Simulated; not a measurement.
# Au6Be4Mn2Sb2, r2SCAN: a self-consistent calculation at fixed positions

Program: an electronic-structure code (development build), plane waves with its own PAW datasets. The cell is a stack of two films. It was generated, and needn't be a real material.

## Input

Lengths are in Å, energies in eV and positions fractional. Keys for the starting density, mixing and convergence are left out.

```yaml
crystal:
  lattice:
    - [4.603376, 0.001687, 0.039495]
    - [0.001687, 4.562913, -0.018629]
    - [0.100755, -0.047525, 11.805585]
  atoms:
    - { symbol: Au, position: [0.325117, 0.606322, 0.063491] }
    - { symbol: Au, position: [0.511844, 0.319272, 0.271817] }
    - { symbol: Au, position: [0.814809, 0.811881, 0.349646] }
    - { symbol: Au, position: [0.019706, 0.108993, 0.138637] }
    - { symbol: Be, position: [0.023982, 0.301021, 0.345562] }
    - { symbol: Be, position: [0.836912, 0.608965, 0.142545] }
    - { symbol: Be, position: [0.514661, 0.118672, 0.066286] }
    - { symbol: Be, position: [0.335217, 0.806255, 0.275394] }
    - { symbol: Mn, position: [0.575257, 0.707122, 0.529381] }
    - { symbol: Mn, position: [0.069178, 0.199052, 0.790694] }
    - { symbol: Au, position: [0.570287, 0.195739, 0.660685] }
    - { symbol: Au, position: [0.074258, 0.700507, 0.918824] }
    - { symbol: Sb, position: [0.082165, 0.191222, 0.527167] }
    - { symbol: Sb, position: [0.572425, 0.696749, 0.791653] }
kpoints:
  mp_grid: { grid: [4, 4, 2], shift: [0.0, 0.0, 0.5] }
magnetization:
  spin_polarized: false
scf:
  occupations: { method: fermi_dirac }
  lower_state_search: "off"
hamiltonian:
  pseudopotentials: { kind: paw }
  xc: r2scan
basis:
  ecutwfc: 500
```

## Result

- Free energy: -100150.2078 eV per cell, -7153.5863 eV per atom (its zero depends on the PAW datasets)
- Energy extrapolated to zero smearing: -100149.9974 eV per cell
- Valence electrons: 182
- k-points at the start of the run: 16
- Spin: not polarised

Electrons near each atom are the smooth valence density's integral over a sphere (radii in Å: Au 1.40, Be 1.31, Mn 1.40, Sb 1.40). The spheres may overlap, only waves up to 11 Å⁻¹ are summed, and the values aren't ionic charges.

| Atom | Electrons |
|---|---|
| Au 1 | 18.53 |
| Au 2 | 18.05 |
| Au 3 | 18.09 |
| Au 4 | 18.03 |
| Be 5 | 2.14 |
| Be 6 | 1.93 |
| Be 7 | 1.76 |
| Be 8 | 1.90 |
| Mn 9 | 14.14 |
| Mn 10 | 14.05 |
| Au 11 | 18.01 |
| Au 12 | 18.42 |
| Sb 13 | 13.14 |
| Sb 14 | 13.07 |

Long-wave Fourier components of the smooth valence density, as its integral over the cell times exp(-iG·r), in electrons:

| h k l | d, Å | Re | Im |
|---|---|---|---|
| 0 0 1 | 11.804 | 2.10 | -2.15 |
| 0 0 2 | 5.902 | -10.3 | -5.62 |
| 1 0 0 | 4.603 | -1.14 | -0.95 |
| 0 1 0 | 4.563 | 0.56 | 0.46 |
| 1 0 1 | 4.313 | 24.2 | -33.1 |
| 0 1 -1 | 4.268 | -12.9 | 14.7 |
| 1 0 -1 | 4.264 | 17.4 | -26.5 |
| 0 1 1 | 4.244 | -12.6 | 14.4 |
| 0 0 3 | 3.935 | -7.65 | -1.28 |
| 1 0 2 | 3.660 | 3.09 | -1.56 |
| 0 1 -2 | 3.624 | 22.7 | 36.1 |
| 1 0 -2 | 3.600 | 23.8 | -33.3 |
| 0 1 2 | 3.596 | -39.9 | 22.0 |
| 1 1 0 | 3.242 | 13.6 | -0.18 |

This state isn't known to be the ground state.
